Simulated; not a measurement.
# Cd4As4Na4, r2SCAN: a self-consistent calculation at fixed positions

Program: an electronic-structure code (development build), plane waves with its own PAW datasets. The cell is strained, with displaced atoms. It was generated, and needn't be a real material.

## Input

Lengths are in Å, energies in eV and positions fractional. Keys for the starting density, mixing and convergence are left out.

```yaml
crystal:
  lattice:
    - [7.372375, -0.008511, 0.013218]
    - [-0.005023, 4.361893, -0.001181]
    - [0.014034, -0.002125, 7.843335]
  atoms:
    - { symbol: Cd, position: [0.356696, 0.733065, 0.07208] }
    - { symbol: Cd, position: [0.12723, 0.187769, 0.613849] }
    - { symbol: Cd, position: [0.864324, 0.771914, 0.423185] }
    - { symbol: Cd, position: [0.594909, 0.315628, 0.959708] }
    - { symbol: As, position: [0.747606, 0.723456, 0.116174] }
    - { symbol: As, position: [0.775112, 0.258894, 0.606936] }
    - { symbol: As, position: [0.205201, 0.664587, 0.364708] }
    - { symbol: As, position: [0.295652, 0.193768, 0.926777] }
    - { symbol: Na, position: [0.470854, 0.713276, 0.649615] }
    - { symbol: Na, position: [0.024916, 0.270353, 0.122395] }
    - { symbol: Na, position: [0.002685, 0.661561, 0.837566] }
    - { symbol: Na, position: [0.502195, 0.288886, 0.327817] }
kpoints:
  mp_grid: { grid: [3, 4, 3], shift: [0.0, 0.5, 0.5] }
magnetization:
  spin_polarized: false
scf:
  occupations: { method: fermi_dirac }
  lower_state_search: "off"
hamiltonian:
  pseudopotentials: { kind: paw }
  xc: r2scan
basis:
  ecutwfc: 500
```

## Result

- Free energy: -58488.2466 eV per cell, -4874.0205 eV per atom (its zero depends on the PAW datasets)
- Energy extrapolated to zero smearing: -58488.2457 eV per cell
- Valence electrons: 176
- k-points at the start of the run: 18
- Spin: not polarised

Electrons near each atom are the smooth valence density's integral over a sphere (radii in Å: Cd 1.40, As 1.40, Na 1.40). The spheres may overlap, only waves up to 11 Å⁻¹ are summed, and the values aren't ionic charges.

| Atom | Electrons |
|---|---|
| Cd 1 | 19.04 |
| Cd 2 | 18.75 |
| Cd 3 | 18.88 |
| Cd 4 | 19.06 |
| As 5 | 14.24 |
| As 6 | 14.13 |
| As 7 | 14.17 |
| As 8 | 14.56 |
| Na 9 | 8.26 |
| Na 10 | 8.42 |
| Na 11 | 8.33 |
| Na 12 | 8.33 |

Long-wave Fourier components of the smooth valence density, as the integral over the cell of the density times exp(-iG·r), in electrons:

| h k l | d, Å | Re | Im |
|---|---|---|---|
| 0 0 1 | 7.843 | 8.50 | -4.25 |
| 1 0 0 | 7.372 | 0.27 | -5.25 |
| 1 0 1 | 5.381 | -29.2 | -5.61 |
| 1 0 -1 | 5.362 | -35.3 | -11.2 |
| 0 1 0 | 4.362 | -13.1 | 0.15 |
| 0 0 2 | 3.922 | 34.5 | -11.1 |
| 0 1 -1 | 3.813 | -39.8 | -11.0 |
| 0 1 1 | 3.811 | 23.8 | 2.64 |
| 1 -1 0 | 3.758 | 9.61 | -10.2 |
| 1 1 0 | 3.750 | 4.95 | 0.20 |
| 2 0 0 | 3.686 | -14.2 | 3.80 |
| 1 0 2 | 3.467 | -2.27 | 2.05 |
| 1 0 -2 | 3.457 | -14.0 | 5.67 |
| 1 -1 1 | 3.392 | -1.89 | -9.96 |

This state isn't known to be the ground state.
